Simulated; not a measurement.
# PZrS4Nb, PBE with spin-orbit coupling: a self-consistent calculation at fixed positions

Program: an electronic-structure code (development build), plane waves with its own PAW datasets. The cell is a known structure type with other elements put in, at an estimated volume. It was generated, and needn't be a real material.

## Input

Lengths are in Å, energies in eV and positions fractional. Keys for the starting density, mixing and convergence are left out.

```yaml
crystal:
  lattice:
    - [0.0, 5.770708, 0.0]
    - [5.770708, 0.0, 0.0]
    - [2.885354, 2.885354, -4.482406]
  atoms:
    - { symbol: P, position: [0.75, 0.25, 0.5] }
    - { symbol: Zr, position: [0.5, 0.5, 0.0] }
    - { symbol: S, position: [0.412, 0.9223, 0.7304] }
    - { symbol: S, position: [0.0777, 0.1424, 0.2696] }
    - { symbol: S, position: [0.8576, 0.3473, 0.7304] }
    - { symbol: S, position: [0.6527, 0.588, 0.2696] }
    - { symbol: Nb, position: [0.0, 0.0, 0.0], spin: 1, spin_axis: [0.47601, 0.47601, -0.73948] }
kpoints:
  mp_grid: { grid: [4, 4, 4], shift: [0.0, 0.0, 0.0] }
magnetization:
  noncollinear: true
  spin_orbit: true
scf:
  occupations: { method: fermi_dirac, width: 0.0754 }
hamiltonian:
  pseudopotentials: { kind: paw_fr }
  xc: pbe
basis:
  ecutwfc: 420
```

## Result

- Free energy: -13103.4902 eV per cell, -1871.9272 eV per atom (its zero depends on the PAW datasets)
- Energy extrapolated to zero smearing: -13103.4424 eV per cell
- Valence electrons: 54
- k-points at the start of the run: 64
- Spin: spinor wavefunctions
- Total spin moment of the cell: about (0.0, 0.0, 0.0) μB

Electrons near each atom are the smooth valence density's integral over a sphere (radii in Å: P 1.39, Zr 1.40, S 1.32, Nb 1.40). The spheres may overlap, only waves up to 11 Å⁻¹ are summed, and the values aren't ionic charges. The spin moments are the program's own, under a smooth weight round each atom that overlaps its neighbours', so an atom can show some of a neighbour's spin and they needn't add up to the total.

| Atom | Electrons | Spin moment (x, y, z), μB |
|---|---|---|
| P 1 | 5.63 | 0.00, 0.00, 0.00 |
| Zr 2 | 10.28 | 0.00, 0.00, 0.00 |
| S 3 | 5.73 | 0.00, 0.00, 0.00 |
| S 4 | 5.73 | 0.00, 0.00, 0.00 |
| S 5 | 5.73 | 0.00, 0.00, 0.00 |
| S 6 | 5.73 | 0.00, 0.00, 0.00 |
| Nb 7 | 11.60 | 0.01, 0.01, -0.02 |

Long-wave Fourier components of the smooth valence density, as its integral over the cell times exp(-iG·r), in electrons:

| h k l | d, Å | Re | Im |
|---|---|---|---|
| 0 1 0 | 4.852 | 1.43 | -5.89 |
| 0 1 1 | 4.852 | 1.43 | 5.89 |
| 1 0 0 | 4.852 | 1.43 | 5.89 |
| 1 0 1 | 4.852 | 1.43 | -5.89 |
| 0 0 1 | 4.482 | 12.8 | 0.00 |
| 1 1 1 | 4.080 | 13.3 | 0.00 |
| 1 -1 0 | 4.080 | 13.3 | 0.00 |
| 1 1 0 | 3.018 | 14.6 | -10.1 |
| 1 1 2 | 3.018 | 14.6 | 10.1 |
| 1 -1 1 | 3.018 | 14.6 | -10.1 |
| 1 -1 -1 | 3.018 | 14.6 | 10.1 |
| 0 2 1 | 2.885 | 4.78 | 0.00 |
| 2 0 1 | 2.885 | 4.78 | 0.00 |
| 0 1 2 | 2.654 | 0.55 | -0.16 |

This state isn't known to be the ground state.
